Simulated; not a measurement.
# Pt4P8, PBE: a self-consistent calculation at fixed positions

Program: an electronic-structure code (development build), plane waves with its own PAW datasets. The cell is disordered. It was generated, and needn't be a real material.

## Input

Lengths are in Å, energies in eV and positions fractional. Keys for the starting density, mixing and convergence are left out.

```yaml
crystal:
  lattice:
    - [5.47442, -0.335174, 0.000823]
    - [-1.282544, 6.418535, -0.566116]
    - [-0.157676, 0.813633, 5.669895]
  atoms:
    - { symbol: Pt, position: [0.882661, 0.87511, 0.565029] }
    - { symbol: Pt, position: [0.811899, 0.846214, 0.075544] }
    - { symbol: Pt, position: [0.601003, 0.183111, 0.020939] }
    - { symbol: Pt, position: [0.54378, 0.539496, 0.790989] }
    - { symbol: P, position: [0.037447, 0.49049, 0.939549] }
    - { symbol: P, position: [0.856719, 0.320307, 0.398364] }
    - { symbol: P, position: [0.54765, 0.532868, 0.336357] }
    - { symbol: P, position: [0.111799, 0.167955, 0.841513] }
    - { symbol: P, position: [0.522311, 0.062814, 0.594615] }
    - { symbol: P, position: [0.247466, 0.849654, 0.878837] }
    - { symbol: P, position: [0.205892, 0.647438, 0.524711] }
    - { symbol: P, position: [0.245999, 0.961375, 0.272147] }
kpoints:
  mp_grid: { grid: [4, 3, 3], shift: [0.0, 0.0, 0.5] }
magnetization:
  spin_polarized: false
scf:
  occupations: { method: fermi_dirac }
  lower_state_search: "off"
hamiltonian:
  pseudopotentials: { kind: paw }
  xc: pbe
basis:
  ecutwfc: 420
```

## Result

- Free energy: -56133.3611 eV per cell, -4677.7801 eV per atom (its zero depends on the PAW datasets)
- Energy extrapolated to zero smearing: -56133.2427 eV per cell
- Valence electrons: 112
- k-points at the start of the run: 19
- Spin: not polarised

Electrons near each atom are the smooth valence density's integral over a sphere (radii in Å: Pt 1.40, P 1.39). The spheres may overlap, only waves up to 11 Å⁻¹ are summed, and the values aren't ionic charges.

| Atom | Electrons |
|---|---|
| Pt 1 | 16.98 |
| Pt 2 | 16.96 |
| Pt 3 | 16.99 |
| Pt 4 | 16.92 |
| P 5 | 4.42 |
| P 6 | 4.33 |
| P 7 | 4.33 |
| P 8 | 4.51 |
| P 9 | 4.59 |
| P 10 | 4.85 |
| P 11 | 4.59 |
| P 12 | 4.70 |

Long-wave Fourier components of the smooth valence density, as its integral over the cell times exp(-iG·r), in electrons:

| h k l | d, Å | Re | Im |
|---|---|---|---|
| 0 1 0 | 6.345 | 11.2 | 13.0 |
| 0 0 1 | 5.719 | 14.8 | 12.6 |
| 1 0 0 | 5.303 | -7.24 | 28.0 |
| 1 -1 0 | 4.695 | 21.0 | -7.31 |
| 0 1 1 | 4.361 | -2.08 | -20.6 |
| 0 1 -1 | 4.143 | 4.16 | 0.56 |
| 1 0 -1 | 3.931 | -15.9 | 15.3 |
| 1 0 1 | 3.847 | -10.7 | 1.59 |
| 1 -1 -1 | 3.735 | -4.74 | -14.7 |
| 1 1 0 | 3.641 | 9.65 | 23.3 |
| 1 -1 1 | 3.531 | -6.50 | 7.28 |
| 0 2 0 | 3.172 | 1.77 | 6.92 |
| 1 1 1 | 3.092 | 1.44 | 14.9 |
| 1 -2 0 | 3.088 | 3.95 | -31.3 |

This state isn't known to be the ground state.
